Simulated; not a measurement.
# Ho2F2O2, PBE: a self-consistent calculation at fixed positions

Program: an electronic-structure code (development build), plane waves with its own PAW datasets. The cell is disordered. It was generated, and needn't be a real material.

## Input

Lengths are in Å, energies in eV and positions fractional. Keys for the starting density, mixing and convergence are left out.

```yaml
crystal:
  lattice:
    - [3.855159, 0.160797, 0.526771]
    - [-0.499135, 5.003269, -0.404884]
    - [-0.539555, -0.295933, 4.308164]
  atoms:
    - { symbol: Ho, position: [0.425238, 0.285577, 0.929002] }
    - { symbol: Ho, position: [0.969687, 0.735804, 0.690341] }
    - { symbol: F, position: [0.687641, 0.324334, 0.432151] }
    - { symbol: F, position: [0.166523, 0.001451, 0.288657] }
    - { symbol: O, position: [0.745968, 0.943218, 0.222808] }
    - { symbol: O, position: [0.474041, 0.688648, 0.327557] }
kpoints:
  mp_grid: { grid: [5, 4, 4], shift: [0.0, 0.0, 0.5] }
magnetization:
  spin_polarized: false
scf:
  occupations: { method: fermi_dirac }
  lower_state_search: "off"
hamiltonian:
  pseudopotentials: { kind: paw }
  xc: pbe
basis:
  ecutwfc: 420
```

## Result

- Free energy: -25382.5250 eV per cell, -4230.4208 eV per atom (its zero depends on the PAW datasets)
- Energy extrapolated to zero smearing: -25381.8734 eV per cell
- Valence electrons: 68
- k-points at the start of the run: 40
- Spin: not polarised

Electrons near each atom are the smooth valence density's integral over a sphere (radii in Å: Ho 1.40, F 0.96, O 0.95). The spheres may overlap, only waves up to 11 Å⁻¹ are summed, and the values aren't ionic charges.

| Atom | Electrons |
|---|---|
| Ho 1 | 18.97 |
| Ho 2 | 18.97 |
| F 3 | 6.71 |
| F 4 | 6.72 |
| O 5 | 5.48 |
| O 6 | 5.53 |

Long-wave Fourier components of the smooth valence density, as its integral over the cell times exp(-iG·r), in electrons:

| h k l | d, Å | Re | Im |
|---|---|---|---|
| 0 1 0 | 4.987 | 1.06 | 1.46 |
| 0 0 1 | 4.312 | 0.03 | 4.02 |
| 1 0 0 | 3.885 | -3.03 | 0.46 |
| 0 1 -1 | 3.503 | 4.34 | -5.59 |
| 1 -1 0 | 3.170 | 12.1 | -25.3 |
| 0 1 1 | 3.064 | -3.71 | -23.7 |
| 1 1 0 | 2.970 | 1.79 | 21.3 |
| 1 0 -1 | 2.888 | -13.5 | -17.9 |
| 1 0 1 | 2.885 | -10.8 | 0.50 |
| 1 -1 1 | 2.664 | 26.1 | 0.71 |
| 1 1 -1 | 2.543 | 11.8 | 19.1 |
| 0 2 0 | 2.494 | -20.4 | 6.57 |
| 1 -1 -1 | 2.457 | -7.42 | -1.99 |
| 1 1 1 | 2.358 | -25.7 | 0.75 |

This state isn't known to be the ground state.
